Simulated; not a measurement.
# Cu2O4Ga2, BLYP: a self-consistent calculation at fixed positions

Program: an electronic-structure code (development build), plane waves with its own PAW datasets. The cell matches entry 1531589 of the Crystallography Open Database, at 0.961 times its volume per atom.

## Input

Lengths are in Å, energies in eV and positions fractional. Keys for the starting density, mixing and convergence are left out.

```yaml
crystal:
  lattice:
    - [2.9715358, 0.0, 0.0]
    - [-1.4857679, 2.57342303, 0.0]
    - [0.0, 0.0, 11.29094784]
  atoms:
    - { symbol: Cu, position: [0.3333, 0.6667, 0.25] }
    - { symbol: Cu, position: [0.6666, 0.3333, 0.75] }
    - { symbol: O, position: [0.3333, 0.6667, 0.0882] }
    - { symbol: O, position: [0.6666, 0.3333, 0.5882] }
    - { symbol: O, position: [0.3333, 0.6667, 0.4118] }
    - { symbol: O, position: [0.6667, 0.3334, 0.9118] }
    - { symbol: Ga, position: [0.0, 0.0, 0.0] }
    - { symbol: Ga, position: [0.0, 0.0, 0.5] }
kpoints:
  mp_grid: { grid: [7, 7, 2], shift: [0.0, 0.0, 0.0] }
magnetization:
  spin_polarized: true
scf:
  occupations: { method: fermi_dirac }
hamiltonian:
  pseudopotentials: { kind: paw }
  xc: blyp
basis:
  ecutwfc: 420
```

## Result

- Free energy: -23132.1066 eV per cell, -2891.5133 eV per atom (its zero depends on the PAW datasets)
- Energy extrapolated to zero smearing: -23132.1064 eV per cell
- Valence electrons: 88
- k-points at the start of the run: 50
- Spin: collinear, with every site's spin moment under 0.01 μB

Electrons near each atom are the smooth valence density's integral over a sphere (radii in Å: Cu 1.40, O 0.95, Ga 1.40). The spheres may overlap, only waves up to 11 Å⁻¹ are summed, and the values aren't ionic charges.

| Atom | Electrons |
|---|---|
| Cu 1 | 19.07 |
| Cu 2 | 19.07 |
| O 3 | 5.80 |
| O 4 | 5.80 |
| O 5 | 5.80 |
| O 6 | 5.80 |
| Ga 7 | 12.93 |
| Ga 8 | 12.93 |

Long-wave Fourier components of the smooth valence density, as the integral over the cell of the density times exp(-iG·r), in electrons:

| h k l | d, Å | Re | Im |
|---|---|---|---|
| 0 0 2 | 5.646 | -2.21 | 0.00 |
| 0 0 4 | 2.823 | 35.5 | 0.00 |
| 1 0 0 | 2.573 | -4.94 | -0.01 |
| 1 -1 0 | 2.573 | -4.94 | -0.01 |
| 0 1 0 | 2.573 | -4.93 | 0.00 |
| 1 0 1 | 2.509 | -30.1 | -0.01 |
| 1 0 -1 | 2.509 | 30.1 | 0.01 |
| 1 -1 1 | 2.509 | 30.1 | 0.01 |
| 1 -1 -1 | 2.509 | -30.1 | -0.01 |
| 0 1 1 | 2.509 | 30.1 | 0.00 |
| 0 1 -1 | 2.509 | -30.1 | 0.00 |
| 1 0 2 | 2.342 | 25.1 | 0.01 |
| 1 0 -2 | 2.342 | 25.1 | 0.00 |
| 1 -1 2 | 2.342 | 25.1 | 0.00 |

This state isn't known to be the ground state.
